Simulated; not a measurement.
# Pb2Sb2O4Cl2F, a composed functional: a self-consistent calculation at fixed positions

Program: an electronic-structure code (development build), plane waves with its own PAW datasets. The cell is a crystal's, with a point defect. It was generated, and needn't be a real material.

## Input

Lengths are in Å, energies in eV and positions fractional. Keys for the starting density, mixing and convergence are left out.

```yaml
crystal:
  lattice:
    - [5.882195, 0.027399, 0.016936]
    - [2.911158, -6.302219, 0.045568]
    - [-0.016467, 0.033013, -5.640313]
  atoms:
    - { symbol: Pb, position: [0.384717, 0.24261, 0.762353] }
    - { symbol: Pb, position: [0.61758, 0.765537, 0.254066] }
    - { symbol: Sb, position: [0.05924, 0.834691, 0.766336] }
    - { symbol: Sb, position: [0.917762, 0.177896, 0.256376] }
    - { symbol: O, position: [0.220156, 0.007713, 0.985219] }
    - { symbol: O, position: [0.778754, 0.989791, 0.508247] }
    - { symbol: O, position: [0.781442, 0.009321, 0.003222] }
    - { symbol: O, position: [0.221139, 0.003508, 0.500393] }
    - { symbol: Cl, position: [0.755244, 0.512393, 0.753182] }
    - { symbol: Cl, position: [0.251729, 0.516204, 0.250304] }
    - { symbol: F, position: [0.550675, 0.472745, 0.434476] }
kpoints:
  mp_grid: { grid: [4, 3, 3], shift: [0.5, 0.0, 0.0] }
magnetization:
  spin_polarized: false
scf:
  occupations: { method: fermi_dirac }
  lower_state_search: "off"
hamiltonian:
  pseudopotentials: { kind: paw }
  xc: { exchange: { pbe: 0.6, rpw86: 0.4 }, correlation: pbe }
basis:
  ecutwfc: 420
```

## Result

- Free energy: -42149.5383 eV per cell, -3831.7762 eV per atom (its zero depends on the PAW datasets)
- Energy extrapolated to zero smearing: -42149.4752 eV per cell
- Valence electrons: 103
- k-points at the start of the run: 18
- Spin: not polarised

Electrons near each atom are the smooth valence density's integral over a sphere (radii in Å: Pb 1.40, Sb 1.40, O 0.95, Cl 1.28, F 0.96). The spheres may overlap, only waves up to 11 Å⁻¹ are summed, and the values aren't ionic charges.

| Atom | Electrons |
|---|---|
| Pb 1 | 11.72 |
| Pb 2 | 11.75 |
| Sb 3 | 13.03 |
| Sb 4 | 12.89 |
| O 5 | 5.59 |
| O 6 | 5.60 |
| O 7 | 5.65 |
| O 8 | 5.56 |
| Cl 9 | 6.16 |
| Cl 10 | 6.20 |
| F 11 | 6.68 |

Long-wave Fourier components of the smooth valence density, as its integral over the cell times exp(-iG·r), in electrons:

| h k l | d, Å | Re | Im |
|---|---|---|---|
| 0 1 0 | 6.315 | 17.9 | -0.90 |
| 0 0 1 | 5.640 | -4.51 | -1.89 |
| 1 0 0 | 5.351 | 3.64 | 3.70 |
| 1 1 0 | 5.313 | 13.8 | 0.00 |
| 0 1 -1 | 4.231 | 5.88 | -2.68 |
| 0 1 1 | 4.182 | 5.63 | 3.76 |
| 1 1 -1 | 3.887 | 11.3 | 5.42 |
| 1 0 -1 | 3.883 | -7.46 | -5.94 |
| 1 0 1 | 3.881 | 18.6 | 0.28 |
| 1 1 1 | 3.848 | -20.5 | -1.18 |
| 1 -1 0 | 3.439 | 19.9 | -2.42 |
| 1 2 0 | 3.408 | 4.85 | -0.91 |
| 0 2 0 | 3.158 | 5.44 | 1.52 |
| 1 -1 1 | 2.944 | 30.4 | 1.43 |

This state isn't known to be the ground state.
